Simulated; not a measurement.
# Er2Ni2Si5BaAlH, PBE: a self-consistent calculation at fixed positions

Program: an electronic-structure code (development build), plane waves with its own PAW datasets. The cell is a stack of two films. It was generated, and needn't be a real material.

## Input

Lengths are in Å, energies in eV and positions fractional. Keys for the starting density, mixing and convergence are left out.

```yaml
crystal:
  lattice:
    - [4.677101, -0.028974, -0.050692]
    - [-0.026259, 4.019714, 0.022224]
    - [-0.129351, 0.062571, 11.828938]
  atoms:
    - { symbol: Er, position: [0.242724, 0.816993, 0.04845] }
    - { symbol: Er, position: [0.77963, 0.76429, 0.280399] }
    - { symbol: Ni, position: [0.243219, 0.262029, 0.355976] }
    - { symbol: Ni, position: [0.715288, 0.774432, 0.548669] }
    - { symbol: Si, position: [0.249858, 0.289998, 0.209635] }
    - { symbol: Si, position: [0.757019, 0.256687, 0.113406] }
    - { symbol: Si, position: [0.247301, 0.782768, 0.462551] }
    - { symbol: Si, position: [0.715142, 0.268823, 0.45305] }
    - { symbol: Ba, position: [0.673238, 0.864278, 0.792539] }
    - { symbol: Al, position: [0.185157, 0.407092, 0.655982] }
    - { symbol: Si, position: [0.067463, 0.434704, 0.90533] }
    - { symbol: H, position: [0.489037, 0.362769, 0.659445] }
kpoints:
  mp_grid: { grid: [4, 5, 2], shift: [0.0, 0.0, 0.5] }
magnetization:
  spin_polarized: false
scf:
  occupations: { method: fermi_dirac }
  lower_state_search: "off"
hamiltonian:
  pseudopotentials: { kind: paw }
  xc: pbe
basis:
  ecutwfc: 420
```

## Result

- Free energy: -45532.2408 eV per cell, -3794.3534 eV per atom (its zero depends on the PAW datasets)
- Energy extrapolated to zero smearing: -45531.6859 eV per cell
- Valence electrons: 114
- k-points at the start of the run: 20
- Spin: not polarised

Electrons near each atom are the smooth valence density's integral over a sphere (radii in Å: Er 1.40, Ni 1.38, Si 1.40, Ba 1.40, Al 1.40, H 0.66). The spheres may overlap, only waves up to 11 Å⁻¹ are summed, and the values aren't ionic charges.

| Atom | Electrons |
|---|---|
| Er 1 | 20.23 |
| Er 2 | 20.11 |
| Ni 3 | 18.40 |
| Ni 4 | 17.75 |
| Si 5 | 4.99 |
| Si 6 | 3.25 |
| Si 7 | 3.33 |
| Si 8 | 3.37 |
| Ba 9 | 7.48 |
| Al 10 | 2.16 |
| Si 11 | 3.32 |
| H 12 | 0.76 |

Long-wave Fourier components of the smooth valence density, as its integral over the cell times exp(-iG·r), in electrons:

| h k l | d, Å | Re | Im |
|---|---|---|---|
| 0 0 1 | 11.826 | -11.4 | -29.7 |
| 0 0 2 | 5.913 | 4.11 | 5.21 |
| 1 0 0 | 4.676 | 0.28 | 2.22 |
| 1 0 -1 | 4.381 | 13.8 | -16.0 |
| 1 0 1 | 4.317 | -4.36 | -29.0 |
| 0 1 0 | 4.019 | 9.30 | 30.3 |
| 0 0 3 | 3.942 | 16.9 | 2.41 |
| 0 1 1 | 3.818 | 3.88 | 5.15 |
| 0 1 -1 | 3.793 | 5.19 | 6.09 |
| 1 0 -2 | 3.707 | -8.37 | -18.6 |
| 1 0 2 | 3.630 | 3.25 | -10.9 |
| 0 1 2 | 3.341 | 24.5 | 6.90 |
| 0 1 -2 | 3.308 | -16.5 | 15.0 |
| 1 -1 0 | 3.067 | 27.0 | 2.30 |

This state isn't known to be the ground state.
